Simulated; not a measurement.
# Tl4Ge4Er2, r2SCAN: a self-consistent calculation at fixed positions

Program: an electronic-structure code (development build), plane waves with its own PAW datasets. The cell is a crystal's, with a point defect. It was generated, and needn't be a real material.

## Input

Lengths are in Å, energies in eV and positions fractional. Keys for the starting density, mixing and convergence are left out.

```yaml
crystal:
  lattice:
    - [0.08548, 0.003561, 4.788795]
    - [0.018058, -7.443402, -0.005665]
    - [7.206179, 3.70107, -2.249638]
  atoms:
    - { symbol: Tl, position: [0.318981, 0.135671, 0.664138] }
    - { symbol: Tl, position: [0.668311, 0.863073, 0.335712] }
    - { symbol: Tl, position: [0.333657, 0.522646, 0.65926] }
    - { symbol: Tl, position: [0.679671, 0.490783, 0.339522] }
    - { symbol: Ge, position: [0.499508, 0.810232, 0.000897] }
    - { symbol: Ge, position: [0.490089, 0.191101, 0.0038] }
    - { symbol: Ge, position: [0.221421, 0.722361, 0.429146] }
    - { symbol: Ge, position: [0.785642, 0.294791, 0.570164] }
    - { symbol: Er, position: [0.992144, 0.493199, 0.999567] }
    - { symbol: Er, position: [0.137226, 0.131304, 0.262432] }
kpoints:
  mp_grid: { grid: [4, 3, 3], shift: [0.5, 0.0, 0.5] }
magnetization:
  spin_polarized: false
scf:
  occupations: { method: gaussian, width: 0.0514 }
  lower_state_search: standard
hamiltonian:
  pseudopotentials: { kind: paw }
  xc: r2scan
basis:
  ecutwfc: 500
```

## Result

- Free energy: -87238.0059 eV per cell, -8723.8006 eV per atom (its zero depends on the PAW datasets)
- Energy extrapolated to zero smearing: -87237.9595 eV per cell
- Valence electrons: 152
- k-points at the start of the run: 18
- Spin: not polarised

Electrons near each atom are the smooth valence density's integral over a sphere (radii in Å: Tl 1.40, Ge 1.40, Er 1.40). The spheres may overlap, only waves up to 11 Å⁻¹ are summed, and the values aren't ionic charges.

| Atom | Electrons |
|---|---|
| Tl 1 | 11.45 |
| Tl 2 | 11.50 |
| Tl 3 | 11.46 |
| Tl 4 | 11.48 |
| Ge 5 | 12.90 |
| Ge 6 | 12.91 |
| Ge 7 | 12.90 |
| Ge 8 | 12.94 |
| Er 9 | 19.89 |
| Er 10 | 19.90 |

Long-wave Fourier components of the smooth valence density, as its integral over the cell times exp(-iG·r), in electrons:

| h k l | d, Å | Re | Im |
|---|---|---|---|
| 0 0 1 | 7.254 | -3.06 | -20.4 |
| 0 1 0 | 6.636 | -10.3 | -14.1 |
| 0 1 -1 | 6.609 | -10.4 | 13.4 |
| 1 0 0 | 4.597 | -6.99 | -13.5 |
| 1 0 -1 | 4.495 | -7.01 | 12.1 |
| 0 1 1 | 4.065 | 5.27 | -12.4 |
| 0 1 -2 | 4.046 | 4.28 | 8.91 |
| 1 -1 0 | 4.029 | -16.5 | -1.51 |
| 1 1 -1 | 4.023 | -18.7 | -1.21 |
| 0 2 -1 | 3.722 | 13.7 | -0.19 |
| 0 0 2 | 3.627 | 20.3 | 1.97 |
| 1 1 0 | 3.570 | -13.8 | -20.5 |
| 1 -1 1 | 3.566 | -12.0 | -15.3 |
| 1 -1 -1 | 3.480 | -11.1 | 15.3 |

This state isn't known to be the ground state.
